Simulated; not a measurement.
# F6FeSn, r2SCAN: a self-consistent calculation at fixed positions

Program: an electronic-structure code (development build), plane waves with its own PAW datasets. The cell is disordered. It was generated, and needn't be a real material.

## Input

Lengths are in Å, energies in eV and positions fractional. Keys for the starting density, mixing and convergence are left out.

```yaml
crystal:
  lattice:
    - [5.273586, -0.063923, 0.78514]
    - [-1.279905, 4.880873, -0.134415]
    - [-1.02666, -0.308563, 4.411049]
  atoms:
    - { symbol: F, position: [0.592836, 0.0086, 0.008005] }
    - { symbol: F, position: [0.723879, 0.846122, 0.501647] }
    - { symbol: F, position: [0.952664, 0.439845, 0.45699] }
    - { symbol: F, position: [0.957905, 0.086241, 0.221643] }
    - { symbol: F, position: [0.748675, 0.667368, 0.02899] }
    - { symbol: F, position: [0.040118, 0.979497, 0.808445] }
    - { symbol: Fe, position: [0.205811, 0.556877, 0.98603] }
    - { symbol: Sn, position: [0.442315, 0.217329, 0.497923] }
kpoints:
  mp_grid: { grid: [4, 4, 4], shift: [0.0, 0.0, 0.0] }
magnetization:
  spin_polarized: false
scf:
  occupations: { method: fermi_dirac, width: 0.069 }
  lower_state_search: "off"
hamiltonian:
  pseudopotentials: { kind: paw }
  xc: r2scan
basis:
  ecutwfc: 500
```

## Result

- Free energy: -15366.1182 eV per cell, -1920.7648 eV per atom (its zero depends on the PAW datasets)
- Energy extrapolated to zero smearing: -15366.0539 eV per cell
- Valence electrons: 72
- k-points at the start of the run: 36
- Spin: not polarised

Electrons near each atom are the smooth valence density's integral over a sphere (radii in Å: F 0.96, Fe 1.40, Sn 1.40). The spheres may overlap, only waves up to 11 Å⁻¹ are summed, and the values aren't ionic charges.

| Atom | Electrons |
|---|---|
| F 1 | 6.57 |
| F 2 | 6.49 |
| F 3 | 6.56 |
| F 4 | 6.48 |
| F 5 | 6.51 |
| F 6 | 6.52 |
| Fe 7 | 14.43 |
| Sn 8 | 11.67 |

Long-wave Fourier components of the smooth valence density, as its integral over the cell times exp(-iG·r), in electrons:

| h k l | d, Å | Re | Im |
|---|---|---|---|
| 1 0 0 | 5.118 | 5.70 | 1.47 |
| 0 1 0 | 4.857 | 2.20 | -0.11 |
| 0 0 1 | 4.517 | 6.37 | -2.29 |
| 1 -1 0 | 4.122 | 2.26 | 7.52 |
| 1 0 -1 | 3.553 | -0.19 | -6.02 |
| 0 1 -1 | 3.408 | -1.26 | 13.2 |
| 1 0 1 | 3.241 | 10.2 | -7.97 |
| 0 1 1 | 3.217 | -8.67 | 15.2 |
| 1 1 0 | 3.127 | -11.6 | 15.5 |
| 1 -1 -1 | 3.084 | -8.89 | 11.8 |
| 1 -1 1 | 3.007 | 0.22 | 14.1 |
| 1 1 -1 | 2.691 | 10.3 | 3.15 |
| 2 -1 0 | 2.568 | 4.88 | 17.2 |
| 2 0 0 | 2.559 | 1.55 | -4.25 |

This state isn't known to be the ground state.
